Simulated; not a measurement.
# Nb3Mn3Si3, a composed functional: a self-consistent calculation at fixed positions

Program: an electronic-structure code (development build), plane waves with its own PAW datasets. The cell is a known structure type with other elements put in, then strained and with its atoms displaced. It was generated, and needn't be a real material.

## Input

Lengths are in Å, energies in eV and positions fractional. Keys for the starting density, mixing and convergence are left out.

```yaml
crystal:
  lattice:
    - [6.203707, 0.014528, -0.006875]
    - [-3.089272, 5.39591, -0.007389]
    - [-0.003817, -0.006941, 3.482439]
  atoms:
    - { symbol: Nb, position: [0.56566, 0.987542, 0.469547] }
    - { symbol: Nb, position: [0.406951, 0.386453, 0.556024] }
    - { symbol: Nb, position: [0.030036, 0.600414, 0.511311] }
    - { symbol: Mn, position: [0.253581, 0.987985, 0.932141] }
    - { symbol: Mn, position: [0.748302, 0.777983, 0.93478] }
    - { symbol: Mn, position: [0.996837, 0.22058, 0.961372] }
    - { symbol: Si, position: [0.340126, 0.653594, 0.002917] }
    - { symbol: Si, position: [0.690879, 0.335101, 0.963862] }
    - { symbol: Si, position: [0.018696, 0.037096, 0.524278] }
kpoints:
  mp_grid: { grid: [2, 2, 4], shift: [0, 0, 0] }
magnetization:
  spin_polarized: false
scf:
  occupations: { method: fermi_dirac, width: 0.0233 }
hamiltonian:
  pseudopotentials: { kind: paw }
  xc: { preset: r2scan0, exx: 0.246 }
basis:
  ecutwfc: 500
```

## Result

The hybrid ran on the mesh above. Its free energy and density were then corrected to a 4×4×5 mesh, by adding the change that an r2SCAN run showed between the two meshes.

- Free energy: -27307.8686 eV per cell, -3034.2076 eV per atom (its zero depends on the PAW datasets)
- Valence electrons: 96
- k-points at the start of the run: 12
- Spin: not polarised

Electrons near each atom are the smooth valence density's integral over a sphere (radii in Å: Nb 1.40, Mn 1.40, Si 1.40). The spheres may overlap, only waves up to 11 Å⁻¹ are summed, and the values aren't ionic charges.

| Atom | Electrons |
|---|---|
| Nb 1 | 11.64 |
| Nb 2 | 11.74 |
| Nb 3 | 11.53 |
| Mn 4 | 15.42 |
| Mn 5 | 15.23 |
| Mn 6 | 15.66 |
| Si 7 | 4.40 |
| Si 8 | 4.13 |
| Si 9 | 5.06 |

Long-wave Fourier components of the smooth valence density, as its integral over the cell times exp(-iG·r), in electrons:

| h k l | d, Å | Re | Im |
|---|---|---|---|
| 0 1 0 | 5.403 | 11.9 | 0.37 |
| 1 0 0 | 5.391 | 5.14 | -3.36 |
| 1 -1 0 | 5.369 | 5.68 | 2.25 |
| 0 0 1 | 3.482 | 10.5 | 14.6 |
| 1 1 0 | 3.121 | -13.7 | -5.81 |
| 1 -2 0 | 3.109 | -11.8 | -1.51 |
| 2 -1 0 | 3.102 | -16.3 | 11.5 |
| 0 1 -1 | 2.932 | 14.6 | -2.10 |
| 1 0 -1 | 2.930 | 10.6 | 0.33 |
| 1 -1 1 | 2.922 | 15.8 | 9.96 |
| 0 1 1 | 2.922 | 13.9 | 2.30 |
| 1 -1 -1 | 2.922 | 11.1 | -4.20 |
| 1 0 1 | 2.920 | 14.1 | 4.71 |
| 0 2 0 | 2.701 | -0.19 | 1.97 |

This state isn't known to be the ground state.
